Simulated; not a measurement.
# O5CoReSr2, PBEsol +U: a self-consistent calculation at fixed positions

Program: an electronic-structure code (development build), plane waves with its own PAW datasets. The cell is a crystal's, with a point defect. It was generated, and needn't be a real material.

## Input

Lengths are in Å, energies in eV and positions fractional. Keys for the starting density, mixing and convergence are left out.

```yaml
crystal:
  lattice:
    - [0.131815, 5.586312, -0.047048]
    - [5.822154, 0.131815, 0.124686]
    - [2.887875, 2.892688, -3.99331]
  atoms:
    - { symbol: O, position: [0.295243, 0.286891, 0.96303] }
    - { symbol: O, position: [0.332008, 0.749813, 0.993708] }
    - { symbol: O, position: [0.78003, 0.71692, 0.012972] }
    - { symbol: O, position: [0.698058, 0.244011, 0.98516] }
    - { symbol: Co, position: [0.971884, 0.988768, 0.990746] }
    - { symbol: Re, position: [0.5628, 0.507442, 0.964294] }
    - { symbol: Sr, position: [0.726889, 0.273103, 0.507459] }
    - { symbol: Sr, position: [0.193469, 0.722952, 0.529785] }
    - { symbol: O, position: [0.234429, 0.20236, 0.517813] }
kpoints:
  mp_grid: { grid: [4, 4, 5], shift: [0.5, 0.0, 0.0] }
magnetization:
  spin_polarized: false
scf:
  occupations: { method: fermi_dirac, width: 0.0128 }
  lower_state_search: "off"
hamiltonian:
  pseudopotentials: { kind: paw }
  xc: pbesol
  hubbard:
    projectors: all-electron-ortho-atomic
    sites:
      - { species: Co, l: d, u_eff: 4.81 }
      - { species: Re, l: d, u_eff: 1.82 }
basis:
  ecutwfc: 420
```

## Result

- Free energy: -25614.3750 eV per cell, -2846.0417 eV per atom (its zero depends on the PAW datasets)
- Energy extrapolated to zero smearing: -25614.3747 eV per cell
- Valence electrons: 82
- k-points at the start of the run: 40
- Spin: not polarised

Electrons near each atom are the smooth valence density's integral over a sphere (radii in Å: O 0.95, Co 1.39, Re 1.40, Sr 1.40). The spheres may overlap, only waves up to 11 Å⁻¹ are summed, and the values aren't ionic charges.

| Atom | Electrons |
|---|---|
| O 1 | 5.61 |
| O 2 | 5.66 |
| O 3 | 5.72 |
| O 4 | 5.92 |
| Co 5 | 16.73 |
| Re 6 | 14.90 |
| Sr 7 | 8.06 |
| Sr 8 | 8.07 |
| O 9 | 5.57 |

Eigenvalues of the Hubbard occupation matrices (for one spin):

- Co 5 3d: 0.17 0.67 0.98 0.98 0.99
- Re 6 5d: 0.37 0.38 0.41 0.60 0.84

Long-wave Fourier components of the smooth valence density, as its integral over the cell times exp(-iG·r), in electrons:

| h k l | d, Å | Re | Im |
|---|---|---|---|
| 0 1 0 | 4.816 | 0.53 | -3.57 |
| 1 0 1 | 4.628 | -0.66 | 10.4 |
| 0 1 1 | 4.619 | 3.48 | 5.07 |
| 1 0 0 | 4.549 | 1.21 | 2.25 |
| 1 1 1 | 4.123 | 15.6 | 3.36 |
| 0 0 1 | 4.029 | 26.9 | 6.67 |
| 1 -1 0 | 3.935 | 17.5 | -7.14 |
| 1 1 0 | 2.908 | 22.7 | 1.69 |
| 0 2 1 | 2.907 | 15.5 | 3.44 |
| 1 -1 1 | 2.877 | 24.5 | 2.65 |
| 1 1 2 | 2.856 | 22.2 | 5.18 |
| 2 0 1 | 2.791 | 16.1 | 8.33 |
| 1 -1 -1 | 2.757 | 21.9 | -1.20 |
| 1 2 1 | 2.522 | 15.0 | 2.77 |

This state isn't known to be the ground state.
